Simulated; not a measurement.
# AuAg2Te4, a composed functional: a self-consistent calculation at fixed positions

Program: an electronic-structure code (development build), plane waves with its own PAW datasets. The cell is a crystal's, with a point defect. It was generated, and needn't be a real material.

## Input

Lengths are in Å, energies in eV and positions fractional. Keys for the starting density, mixing and convergence are left out.

```yaml
crystal:
  lattice:
    - [5.050772, -0.02013, 0.057279]
    - [-0.01736, 4.368534, -0.030618]
    - [0.088251, -0.051549, 7.382757]
  atoms:
    - { symbol: Au, position: [0.002383, 0.986097, 0.477292] }
    - { symbol: Ag, position: [0.512064, 0.445481, 0.025108] }
    - { symbol: Ag, position: [0.45331, 0.486717, 0.513616] }
    - { symbol: Te, position: [0.614018, 0.047795, 0.242275] }
    - { symbol: Te, position: [0.387693, 0.035734, 0.756223] }
    - { symbol: Te, position: [0.120847, 0.541009, 0.226567] }
    - { symbol: Te, position: [0.908082, 0.510494, 0.720586] }
kpoints:
  mp_grid: { grid: [2, 3, 2], shift: [0, 0, 0] }
magnetization:
  spin_polarized: false
scf:
  occupations: { method: fermi_dirac }
hamiltonian:
  pseudopotentials: { kind: paw }
  xc:
    exchange: pbe
    correlation: pbe
    exx: { coeff: 0.102, omega: 0.305 }
basis:
  ecutwfc: 420
```

## Result

The hybrid ran on the mesh above. Its free energy and density were then corrected to a 4×4×3 mesh, by adding the change that a PBE run showed between the two meshes.

- Free energy: -56258.2386 eV per cell, -8036.8912 eV per atom (its zero depends on the PAW datasets)
- Valence electrons: 121
- k-points at the start of the run: 8
- Spin: not polarised

Electrons near each atom are the smooth valence density's integral over a sphere (radii in Å: Au 1.40, Ag 1.40, Te 1.40). The spheres may overlap, only waves up to 11 Å⁻¹ are summed, and the values aren't ionic charges.

| Atom | Electrons |
|---|---|
| Au 1 | 17.93 |
| Ag 2 | 18.35 |
| Ag 3 | 18.18 |
| Te 4 | 14.21 |
| Te 5 | 14.11 |
| Te 6 | 14.18 |
| Te 7 | 14.06 |

Long-wave Fourier components of the smooth valence density, as its integral over the cell times exp(-iG·r), in electrons:

| h k l | d, Å | Re | Im |
|---|---|---|---|
| 0 0 1 | 7.381 | -16.6 | -3.81 |
| 1 0 0 | 5.050 | -15.3 | -5.43 |
| 0 1 0 | 4.368 | -15.4 | -7.56 |
| 1 0 1 | 4.213 | -14.7 | 3.62 |
| 1 0 -1 | 4.123 | -17.6 | 3.17 |
| 0 1 -1 | 3.782 | -12.1 | -3.68 |
| 0 1 1 | 3.736 | -10.5 | -5.79 |
| 0 0 2 | 3.690 | -1.54 | -10.4 |
| 1 -1 0 | 3.316 | 5.72 | -9.23 |
| 1 1 0 | 3.291 | 9.62 | 17.0 |
| 1 -1 1 | 3.054 | 7.30 | -3.63 |
| 1 0 2 | 3.013 | -11.4 | 3.16 |
| 1 1 1 | 3.011 | 14.0 | -9.08 |
| 1 1 -1 | 3.001 | -35.9 | 9.17 |

This state isn't known to be the ground state.
